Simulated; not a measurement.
# CuTiS2, PBEsol: a self-consistent calculation at fixed positions

Program: an electronic-structure code (development build), plane waves with its own PAW datasets. The cell is a known structure type with other elements put in, at an estimated volume. It was generated, and needn't be a real material.

## Input

Lengths are in Å, energies in eV and positions fractional. Keys for the starting density, mixing and convergence are left out.

```yaml
crystal:
  lattice:
    - [3.47279389, 0.0, 0.0]
    - [-1.73639645, 3.00752964, 0.0]
    - [0.0, -2.0050168, 6.21728096]
  atoms:
    - { symbol: Cu, position: [0.1481, 0.2962, 0.4443], spin: 1, spin_axis: [1.0, 0.0, 0.0] }
    - { symbol: Ti, position: [0.0, 0.0, 0.0], spin: 1, spin_axis: [1.0, 0.0, 0.0] }
    - { symbol: S, position: [0.2657, 0.5314, 0.7971] }
    - { symbol: S, position: [0.7425, 0.485, 0.2275] }
kpoints:
  mp_grid: { grid: [6, 6, 3], shift: [0.0, 0.0, 0.0] }
magnetization:
  noncollinear: true
  spin_orbit: false
  spin_spiral: { q: [-0.194, 0.101, -0.193] }
scf:
  occupations: { method: fermi_dirac }
hamiltonian:
  pseudopotentials: { kind: paw }
  xc: pbesol
basis:
  ecutwfc: 420
```

## Result

- Free energy: -10836.4094 eV per cell, -2709.1024 eV per atom (its zero depends on the PAW datasets)
- Energy extrapolated to zero smearing: -10836.3752 eV per cell
- Valence electrons: 43
- k-points at the start of the run: 56
- Spin: spinor wavefunctions, with every site's spin moment under 0.01 μB

Electrons near each atom are the smooth valence density's integral over a sphere (radii in Å: Cu 1.40, Ti 1.40, S 1.32). The spheres may overlap, only waves up to 11 Å⁻¹ are summed, and the values aren't ionic charges.

| Atom | Electrons |
|---|---|
| Cu 1 | 18.64 |
| Ti 2 | 11.24 |
| S 3 | 5.59 |
| S 4 | 5.57 |

Long-wave Fourier components of the smooth valence density, as its integral over the cell times exp(-iG·r), in electrons:

| h k l | d, Å | Re | Im |
|---|---|---|---|
| 0 0 1 | 6.217 | -4.05 | -6.19 |
| 0 0 2 | 3.109 | 13.8 | 10.3 |
| 1 0 0 | 2.969 | 15.5 | -11.6 |
| 0 1 -1 | 2.969 | 15.5 | 11.6 |
| 1 -1 0 | 2.969 | 15.5 | 11.6 |
| 1 0 -1 | 2.862 | -1.81 | 13.4 |
| 0 1 0 | 2.862 | -1.81 | -13.4 |
| 1 -1 1 | 2.862 | -1.81 | -13.4 |
| 0 1 -2 | 2.527 | -1.43 | -6.94 |
| 1 -1 -1 | 2.527 | -1.43 | -6.94 |
| 1 0 1 | 2.527 | -1.43 | 6.94 |
| 0 1 1 | 2.341 | 3.92 | 12.8 |
| 1 -1 2 | 2.341 | 3.92 | 12.8 |
| 1 0 -2 | 2.341 | 3.92 | -12.8 |

This state isn't known to be the ground state.
